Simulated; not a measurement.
# BaY2RhO5, r2SCAN with spin-orbit coupling: a self-consistent calculation at fixed positions

Program: an electronic-structure code (development build), plane waves with its own PAW datasets. The cell is a known structure type with other elements put in, then strained and with its atoms displaced. It was generated, and needn't be a real material.

## Input

Lengths are in Å, energies in eV and positions fractional. Keys for the starting density, mixing and convergence are left out.

```yaml
crystal:
  lattice:
    - [0.012008, 5.793807, -0.007942]
    - [3.711922, 0.007839, 0.022571]
    - [1.827989, 2.908628, -5.635942]
  atoms:
    - { symbol: Ba, position: [0.511876, 0.057681, 0.995168] }
    - { symbol: "Y", position: [0.216289, 0.154064, 0.608605] }
    - { symbol: "Y", position: [0.776123, 0.822486, 0.413305] }
    - { symbol: Rh, position: [0.975498, 0.544947, 0.002222] }
    - { symbol: O, position: [0.365689, 0.626607, 0.677997] }
    - { symbol: O, position: [0.892181, 0.598519, 0.761468] }
    - { symbol: O, position: [0.617655, 0.330485, 0.315736] }
    - { symbol: O, position: [0.122918, 0.340973, 0.27469] }
    - { symbol: O, position: [0.979055, 0.961537, 0.013859] }
kpoints:
  mp_grid: { grid: [4, 5, 3], shift: [0.5, 0.0, 0.0] }
magnetization:
  noncollinear: true
  spin_orbit: true
scf:
  occupations: { method: fermi_dirac }
hamiltonian:
  pseudopotentials: { kind: paw_fr }
  xc: r2scan
basis:
  ecutwfc: 500
```

## Result

- Free energy: -22919.1231 eV per cell, -2546.5692 eV per atom (its zero depends on the PAW datasets)
- Energy extrapolated to zero smearing: -22919.0627 eV per cell
- Valence electrons: 79
- k-points at the start of the run: 30
- Spin: spinor wavefunctions, with every site's spin moment under 0.01 μB

Electrons near each atom are the smooth valence density's integral over a sphere (radii in Å: Ba 1.40, Y 1.40, Rh 1.40, O 0.95). The spheres may overlap, only waves up to 11 Å⁻¹ are summed, and the values aren't ionic charges.

| Atom | Electrons |
|---|---|
| Ba 1 | 7.44 |
| Y 2 | 9.21 |
| Y 3 | 9.09 |
| Rh 4 | 18.10 |
| O 5 | 5.80 |
| O 6 | 5.82 |
| O 7 | 5.78 |
| O 8 | 5.66 |
| O 9 | 6.25 |

Long-wave Fourier components of the smooth valence density, as its integral over the cell times exp(-iG·r), in electrons:

| h k l | d, Å | Re | Im |
|---|---|---|---|
| 0 0 1 | 5.643 | 8.24 | 0.39 |
| 1 0 1 | 5.160 | 22.6 | 4.23 |
| 1 0 0 | 5.148 | 16.6 | 2.60 |
| 0 1 0 | 3.539 | -8.95 | 1.20 |
| 0 1 1 | 3.513 | -13.0 | 1.53 |
| 1 0 2 | 3.159 | -4.83 | 4.04 |
| 1 0 -1 | 3.151 | 6.39 | 2.84 |
| 1 1 1 | 3.131 | -1.82 | 4.10 |
| 1 -1 0 | 3.119 | -0.10 | -6.45 |
| 2 0 1 | 2.897 | 10.5 | 4.00 |
| 0 0 2 | 2.821 | 6.61 | 0.42 |
| 1 1 0 | 2.748 | -15.6 | 3.69 |
| 1 -1 1 | 2.744 | -12.1 | -7.61 |
| 1 1 2 | 2.728 | -14.3 | 1.55 |

A later search on this cell and these settings reached a state 18 meV per atom lower, so the state above isn't the ground state.
